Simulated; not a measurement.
# In2AlTe4, a composed functional: a self-consistent calculation at fixed positions

Program: an electronic-structure code (development build), plane waves with its own PAW datasets. The cell is a known structure type with other elements put in, at an estimated volume. It was generated, and needn't be a real material.

## Input

Lengths are in Å, energies in eV and positions fractional. Keys for the starting density, mixing and convergence are left out.

```yaml
crystal:
  lattice:
    - [0.0, 6.044796, 0.0]
    - [6.044796, 0.0, 0.0]
    - [3.022398, 3.022398, -6.043819]
  atoms:
    - { symbol: In, position: [0.75, 0.25, 0.5] }
    - { symbol: Al, position: [0.0, 0.0, 0.0] }
    - { symbol: Te, position: [0.365, 0.405, 0.73] }
    - { symbol: Te, position: [0.595, 0.095, 0.27] }
    - { symbol: Te, position: [0.905, 0.865, 0.73] }
    - { symbol: Te, position: [0.135, 0.635, 0.27] }
    - { symbol: In, position: [0.5, 0.5, 0.0] }
kpoints:
  mp_grid: { grid: [2, 2, 2], shift: [0, 0, 0] }
magnetization:
  spin_polarized: false
scf:
  occupations: { method: gaussian, width: 0.0366 }
hamiltonian:
  pseudopotentials: { kind: paw }
  xc: { preset: r2scan0, exx: 0.356 }
basis:
  ecutwfc: 500
```

## Result

The hybrid ran on the mesh above. Its free energy and density were then corrected to a 4×4×3 mesh, by adding the change that an r2SCAN run showed between the two meshes.

- Free energy: -39744.7279 eV per cell, -5677.8183 eV per atom (its zero depends on the PAW datasets)
- Valence electrons: 93
- k-points at the start of the run: 4
- Spin: not polarised

Electrons near each atom are the smooth valence density's integral over a sphere (radii in Å: In 1.40, Al 1.40, Te 1.40). The spheres may overlap, only waves up to 11 Å⁻¹ are summed, and the values aren't ionic charges.

| Atom | Electrons |
|---|---|
| In 1 | 11.58 |
| Al 2 | 1.93 |
| Te 3 | 14.23 |
| Te 4 | 14.23 |
| Te 5 | 14.23 |
| Te 6 | 14.23 |
| In 7 | 11.61 |

Long-wave Fourier components of the smooth valence density, as its integral over the cell times exp(-iG·r), in electrons:

| h k l | d, Å | Re | Im |
|---|---|---|---|
| 0 0 1 | 6.044 | -5.00 | 0.00 |
| 0 1 0 | 5.407 | -8.91 | -5.57 |
| 0 1 1 | 5.407 | -8.91 | 5.57 |
| 1 0 0 | 5.407 | -8.92 | 5.57 |
| 1 0 1 | 5.407 | -8.91 | -5.57 |
| 1 1 1 | 4.274 | 0.38 | 0.00 |
| 1 -1 0 | 4.274 | 0.39 | 0.00 |
| 1 1 0 | 3.490 | 17.8 | 41.5 |
| 1 1 2 | 3.490 | 17.8 | -41.5 |
| 1 -1 1 | 3.490 | 17.8 | 41.5 |
| 1 -1 -1 | 3.490 | 17.8 | -41.5 |
| 0 1 2 | 3.353 | -7.59 | -11.0 |
| 0 1 -1 | 3.353 | -7.59 | 11.0 |
| 1 0 2 | 3.353 | -7.59 | 11.0 |

This state isn't known to be the ground state.
